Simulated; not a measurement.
# Nb2Cs2Br6, r2SCAN: a self-consistent calculation at fixed positions

Program: an electronic-structure code (development build), plane waves with its own PAW datasets. The cell is a known structure type with other elements put in, at an estimated volume. It was generated, and needn't be a real material.

## Input

Lengths are in Å, energies in eV and positions fractional. Keys for the starting density, mixing and convergence are left out.

```yaml
crystal:
  lattice:
    - [7.562038, 0.0, 0.0]
    - [-3.781019, 6.548921, 0.0]
    - [0.0, 0.0, 6.410583]
  atoms:
    - { symbol: Nb, position: [0.0, 0.0, 0.0] }
    - { symbol: Nb, position: [0.0, 0.0, 0.5] }
    - { symbol: Cs, position: [0.3333, 0.6667, 0.75] }
    - { symbol: Cs, position: [0.6666, 0.3333, 0.25] }
    - { symbol: Br, position: [0.1666, 0.3332, 0.25] }
    - { symbol: Br, position: [0.8334, 0.1666, 0.75] }
    - { symbol: Br, position: [0.6668, 0.8334, 0.25] }
    - { symbol: Br, position: [0.8334, 0.6668, 0.75] }
    - { symbol: Br, position: [0.1666, 0.8334, 0.25] }
    - { symbol: Br, position: [0.3332, 0.1666, 0.75] }
kpoints:
  mp_grid: { grid: [3, 3, 3], shift: [0.0, 0.0, 0.0] }
magnetization:
  spin_polarized: false
scf:
  occupations: { method: fermi_dirac, width: 0.1205 }
  lower_state_search: "off"
hamiltonian:
  pseudopotentials: { kind: paw }
  xc: r2scan
basis:
  ecutwfc: 500
```

## Result

- Free energy: -37268.1688 eV per cell, -3726.8169 eV per atom (its zero depends on the PAW datasets)
- Energy extrapolated to zero smearing: -37267.8826 eV per cell
- Valence electrons: 86
- k-points at the start of the run: 8
- Spin: not polarised

Electrons near each atom are the smooth valence density's integral over a sphere (radii in Å: Nb 1.40, Cs 1.40, Br 1.40). The spheres may overlap, only waves up to 11 Å⁻¹ are summed, and the values aren't ionic charges.

| Atom | Electrons |
|---|---|
| Nb 1 | 11.22 |
| Nb 2 | 11.22 |
| Cs 3 | 6.68 |
| Cs 4 | 6.68 |
| Br 5 | 6.17 |
| Br 6 | 6.17 |
| Br 7 | 6.17 |
| Br 8 | 6.17 |
| Br 9 | 6.17 |
| Br 10 | 6.17 |

Long-wave Fourier components of the smooth valence density, as its integral over the cell times exp(-iG·r), in electrons:

| h k l | d, Å | Re | Im |
|---|---|---|---|
| 0 1 0 | 6.549 | 21.2 | 0.00 |
| 1 0 0 | 6.549 | 21.2 | 0.00 |
| 1 -1 0 | 6.549 | 21.2 | 0.00 |
| 0 1 1 | 4.581 | -0.90 | 0.00 |
| 0 1 -1 | 4.581 | 0.90 | 0.00 |
| 1 0 1 | 4.581 | 0.90 | 0.00 |
| 1 0 -1 | 4.581 | -0.90 | 0.00 |
| 1 -1 1 | 4.581 | -0.90 | 0.00 |
| 1 -1 -1 | 4.581 | 0.90 | 0.00 |
| 1 1 0 | 3.781 | 17.2 | 0.00 |
| 1 -2 0 | 3.781 | 17.2 | 0.00 |
| 2 -1 0 | 3.781 | 17.2 | 0.01 |
| 0 2 0 | 3.275 | 1.39 | 0.00 |
| 2 0 0 | 3.275 | 1.40 | 0.00 |

This state isn't known to be the ground state.
